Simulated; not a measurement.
# Li4Y4O8, r2SCAN: a self-consistent calculation at fixed positions

Program: an electronic-structure code (development build), plane waves with its own PAW datasets. The cell is strained, with displaced atoms. It was generated, and needn't be a real material.

## Input

Lengths are in Å, energies in eV and positions fractional. Keys for the starting density, mixing and convergence are left out.

```yaml
crystal:
  lattice:
    - [6.183608, -0.036808, 0.00579]
    - [-0.037198, 6.179817, -0.081241]
    - [-3.017635, -0.053487, 5.486703]
  atoms:
    - { symbol: Li, position: [0.270091, 0.627722, 0.035586] }
    - { symbol: Li, position: [0.718934, 0.130633, 0.476403] }
    - { symbol: Li, position: [0.74316, 0.359285, 0.988383] }
    - { symbol: Li, position: [0.261528, 0.872436, 0.514948] }
    - { symbol: "Y", position: [0.273379, 0.112764, 0.016608] }
    - { symbol: "Y", position: [0.752241, 0.63908, 0.514439] }
    - { symbol: "Y", position: [0.754208, 0.868138, 0.997016] }
    - { symbol: "Y", position: [0.215657, 0.391146, 0.499797] }
    - { symbol: O, position: [0.021495, 0.146682, 0.22442] }
    - { symbol: O, position: [0.991614, 0.644066, 0.278585] }
    - { symbol: O, position: [0.996632, 0.853791, 0.793401] }
    - { symbol: O, position: [0.994468, 0.352829, 0.701612] }
    - { symbol: O, position: [0.473396, 0.111568, 0.745762] }
    - { symbol: O, position: [0.548399, 0.59739, 0.729522] }
    - { symbol: O, position: [0.557691, 0.888598, 0.260617] }
    - { symbol: O, position: [0.457399, 0.391302, 0.254576] }
kpoints:
  mp_grid: { grid: [4, 3, 4], shift: [0.5, 0.0, 0.0] }
magnetization:
  spin_polarized: false
scf:
  occupations: { method: fermi_dirac, width: 0.0535 }
  lower_state_search: "off"
hamiltonian:
  pseudopotentials: { kind: paw }
  xc: r2scan
basis:
  ecutwfc: 500
```

## Result

- Free energy: -20836.3653 eV per cell, -1302.2728 eV per atom (its zero depends on the PAW datasets)
- Energy extrapolated to zero smearing: -20836.3653 eV per cell
- Valence electrons: 104
- k-points at the start of the run: 24
- Spin: not polarised

Electrons near each atom are the smooth valence density's integral over a sphere (radii in Å: Li 1.40, Y 1.40, O 0.95). The spheres may overlap, only waves up to 11 Å⁻¹ are summed, and the values aren't ionic charges.

| Atom | Electrons |
|---|---|
| Li 1 | 2.91 |
| Li 2 | 3.10 |
| Li 3 | 2.84 |
| Li 4 | 2.92 |
| Y 5 | 9.00 |
| Y 6 | 9.17 |
| Y 7 | 9.02 |
| Y 8 | 9.14 |
| O 9 | 5.72 |
| O 10 | 5.74 |
| O 11 | 5.75 |
| O 12 | 5.69 |
| O 13 | 5.68 |
| O 14 | 5.75 |
| O 15 | 5.76 |
| O 16 | 5.72 |

Long-wave Fourier components of the smooth valence density, as the integral over the cell of the density times exp(-iG·r), in electrons:

| h k l | d, Å | Re | Im |
|---|---|---|---|
| 0 1 0 | 6.178 | -0.20 | 1.24 |
| 0 0 1 | 5.488 | -1.82 | -0.77 |
| 1 0 0 | 5.420 | 0.76 | 1.41 |
| 1 0 -1 | 5.354 | 1.38 | -0.18 |
| 0 1 -1 | 4.157 | 18.2 | 0.91 |
| 1 -1 0 | 4.122 | 15.8 | -0.22 |
| 1 1 -1 | 4.052 | -0.03 | 0.54 |
| 0 1 1 | 4.051 | 16.7 | -0.62 |
| 1 -1 -1 | 4.041 | -1.40 | -2.86 |
| 1 1 0 | 4.028 | -19.0 | 0.73 |
| 1 0 1 | 3.168 | -3.01 | -0.53 |
| 1 0 -2 | 3.129 | 3.50 | -1.21 |
| 2 0 -1 | 3.091 | -0.80 | 3.91 |
| 0 2 0 | 3.089 | -0.86 | 0.13 |

This state isn't known to be the ground state.
